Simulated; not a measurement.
# O8Cu2Re2, PBE +U: a self-consistent calculation at fixed positions

Program: an electronic-structure code (development build), plane waves with its own PAW datasets. The cell is a known structure type with other elements put in, then strained and with its atoms displaced. It was generated, and needn't be a real material.

## Input

Lengths are in Å, energies in eV and positions fractional. Keys for the starting density, mixing and convergence are left out.

```yaml
crystal:
  lattice:
    - [4.837008, 2.878231, 0.076268]
    - [4.893957, -2.971677, 0.028296]
    - [0.115159, -0.040413, -4.55157]
  atoms:
    - { symbol: O, position: [0.118685, 0.125934, 0.208071] }
    - { symbol: O, position: [0.876447, 0.867211, 0.787922] }
    - { symbol: Cu, position: [0.254659, 0.25543, 0.490955], spin: 1.0 }
    - { symbol: Cu, position: [0.742268, 0.748757, 0.49655], spin: 1.0 }
    - { symbol: O, position: [0.376736, 0.916505, 0.701259] }
    - { symbol: O, position: [0.08594, 0.617089, 0.291724] }
    - { symbol: O, position: [0.618251, 0.083514, 0.292636] }
    - { symbol: O, position: [0.926811, 0.370221, 0.705638] }
    - { symbol: O, position: [0.401315, 0.418772, 0.747679] }
    - { symbol: O, position: [0.58525, 0.592774, 0.249484] }
    - { symbol: Re, position: [0.777259, 0.223926, 0.999163], spin: 2.0 }
    - { symbol: Re, position: [0.222827, 0.773128, 0.004386], spin: 2.0 }
kpoints:
  mp_grid: { grid: [4, 4, 4], shift: [0.5, 0.5, 0.0] }
magnetization:
  spin_polarized: true
scf:
  occupations: { method: gaussian, width: 0.0189 }
hamiltonian:
  pseudopotentials: { kind: paw }
  xc: pbe
  hubbard:
    projectors: all-electron-ortho-atomic
    sites: [{ species: Cu, l: d, u_eff: 3.66 }]
basis:
  ecutwfc: 420
```

## Result

- Free energy: -39515.4842 eV per cell, -3292.9570 eV per atom (its zero depends on the PAW datasets)
- Energy extrapolated to zero smearing: -39515.4841 eV per cell
- Valence electrons: 116
- k-points at the start of the run: 32
- Spin: collinear
- Total spin moment of the cell: about 2.0 μB

Electrons near each atom are the smooth valence density's integral over a sphere (radii in Å: O 0.95, Cu 1.40, Re 1.40). The spheres may overlap, only waves up to 11 Å⁻¹ are summed, and the values aren't ionic charges. The spin moments are the program's own, from other spheres that don't overlap.

| Atom | Electrons | Spin moment, μB |
|---|---|---|
| O 1 | 5.72 | 0.04 |
| O 2 | 5.69 | 0.04 |
| Cu 3 | 19.56 | 0.65 |
| Cu 4 | 19.52 | 0.61 |
| O 5 | 5.63 | 0.14 |
| O 6 | 5.67 | 0.10 |
| O 7 | 5.66 | 0.11 |
| O 8 | 5.65 | 0.11 |
| O 9 | 5.59 | 0.10 |
| O 10 | 5.61 | 0.08 |
| Re 11 | 13.87 | -0.02 |
| Re 12 | 13.92 | -0.02 |

Long-wave Fourier components of the smooth valence density, as its integral over the cell times exp(-iG·r), in electrons:

| h k l | d, Å | Re | Im |
|---|---|---|---|
| 0 1 0 | 5.055 | 2.71 | 0.24 |
| 1 0 0 | 4.971 | 2.99 | -0.77 |
| 1 1 0 | 4.865 | -12.3 | 0.30 |
| 0 0 1 | 4.552 | -14.3 | -1.56 |
| 0 1 1 | 3.421 | 4.54 | -0.05 |
| 1 0 -1 | 3.369 | 5.81 | -0.26 |
| 1 1 1 | 3.348 | 48.9 | 0.87 |
| 0 1 -1 | 3.346 | 4.71 | 0.08 |
| 1 0 1 | 3.345 | 5.69 | 0.62 |
| 1 1 -1 | 3.300 | 48.7 | -0.63 |
| 1 -1 0 | 2.924 | 14.4 | 1.96 |
| 1 2 0 | 2.859 | -2.88 | -0.53 |
| 2 1 0 | 2.814 | -1.25 | -0.40 |
| 0 2 0 | 2.527 | -31.7 | 0.19 |

This state isn't known to be the ground state.
